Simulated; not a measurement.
# O2SmRb, PBE +U with spin-orbit coupling: a self-consistent calculation at fixed positions

Program: an electronic-structure code (development build), plane waves with its own PAW datasets. The cell is a known structure type with other elements put in, at an estimated volume. It was generated, and needn't be a real material.

## Input

Lengths are in Å, energies in eV and positions fractional. Keys for the starting density, mixing and convergence are left out.

```yaml
crystal:
  lattice:
    - [3.46604, 0.0, 0.0]
    - [-1.73302, 3.001681, 0.0]
    - [-1.73302, 1.00056, 6.496736]
  atoms:
    - { symbol: O, position: [0.223, 0.777, 0.669] }
    - { symbol: O, position: [0.777, 0.223, 0.331] }
    - { symbol: Sm, position: [0.5, 0.5, 0.5], spin: 5, spin_axis: [1.0, 0.0, 0.0] }
    - { symbol: Rb, position: [0.0, 0.0, 0.0] }
kpoints:
  mp_grid: { grid: [6, 6, 3], shift: [0.0, 0.0, 0.5] }
magnetization:
  noncollinear: true
  spin_orbit: true
scf:
  occupations: { method: fermi_dirac }
hamiltonian:
  pseudopotentials: { kind: paw_fr }
  xc: pbe
  hubbard:
    projectors: all-electron-ortho-atomic
    sites: [{ species: Sm, l: f, u_eff: 4.41 }]
basis:
  ecutwfc: 420
```

## Result

- Free energy: -12659.6096 eV per cell, -3164.9024 eV per atom (its zero depends on the PAW datasets)
- Energy extrapolated to zero smearing: -12659.6096 eV per cell
- Valence electrons: 37
- k-points at the start of the run: 56
- Spin: spinor wavefunctions
- Total spin moment of the cell: about (-1.6, 1.0, 4.6) μB

Electrons near each atom are the smooth valence density's integral over a sphere (radii in Å: O 0.95, Sm 1.40, Rb 1.40). The spheres may overlap, only waves up to 11 Å⁻¹ are summed, and the values aren't ionic charges. The spin moments are the program's own, under a smooth weight round each atom that overlaps its neighbours', so an atom can show some of a neighbour's spin and they needn't add up to the total.

| Atom | Electrons | Spin moment (x, y, z), μB |
|---|---|---|
| O 1 | 5.71 | -0.03, 0.02, 0.09 |
| O 2 | 5.71 | -0.03, 0.02, 0.09 |
| Sm 3 | 13.93 | -1.52, 0.92, 4.36 |
| Rb 4 | 7.53 | 0.00, 0.00, 0.00 |

Eigenvalues of the Hubbard occupation matrices (spin and orbital together):

- Sm 3 4f: 0.00 0.01 0.01 0.01 0.02 0.02 0.03 0.03 0.06 1.00 1.00 1.00 1.00 1.00

Long-wave Fourier components of the smooth valence density, as the integral over the cell of the density times exp(-iG·r), in electrons:

| h k l | d, Å | Re | Im |
|---|---|---|---|
| 0 0 1 | 6.497 | -12.0 | 0.00 |
| 0 0 2 | 3.248 | 8.76 | 0.00 |
| 0 1 0 | 2.967 | -2.88 | 0.00 |
| 1 0 0 | 2.967 | -2.88 | 0.00 |
| 1 -1 -1 | 2.967 | -2.89 | 0.00 |
| 0 1 1 | 2.869 | 3.81 | 0.00 |
| 1 0 -1 | 2.869 | 3.81 | 0.00 |
| 1 -1 0 | 2.869 | 3.81 | 0.00 |
| 0 1 -1 | 2.556 | 17.0 | 0.00 |
| 1 0 1 | 2.556 | 17.0 | 0.00 |
| 1 -1 -2 | 2.556 | 17.0 | 0.00 |
| 0 1 2 | 2.378 | 1.80 | 0.00 |
| 1 0 -2 | 2.378 | 1.80 | 0.00 |
| 1 -1 1 | 2.378 | 1.80 | 0.00 |

This state isn't known to be the ground state. An open f shell has many self-consistent states, and a run often ends in a higher one.
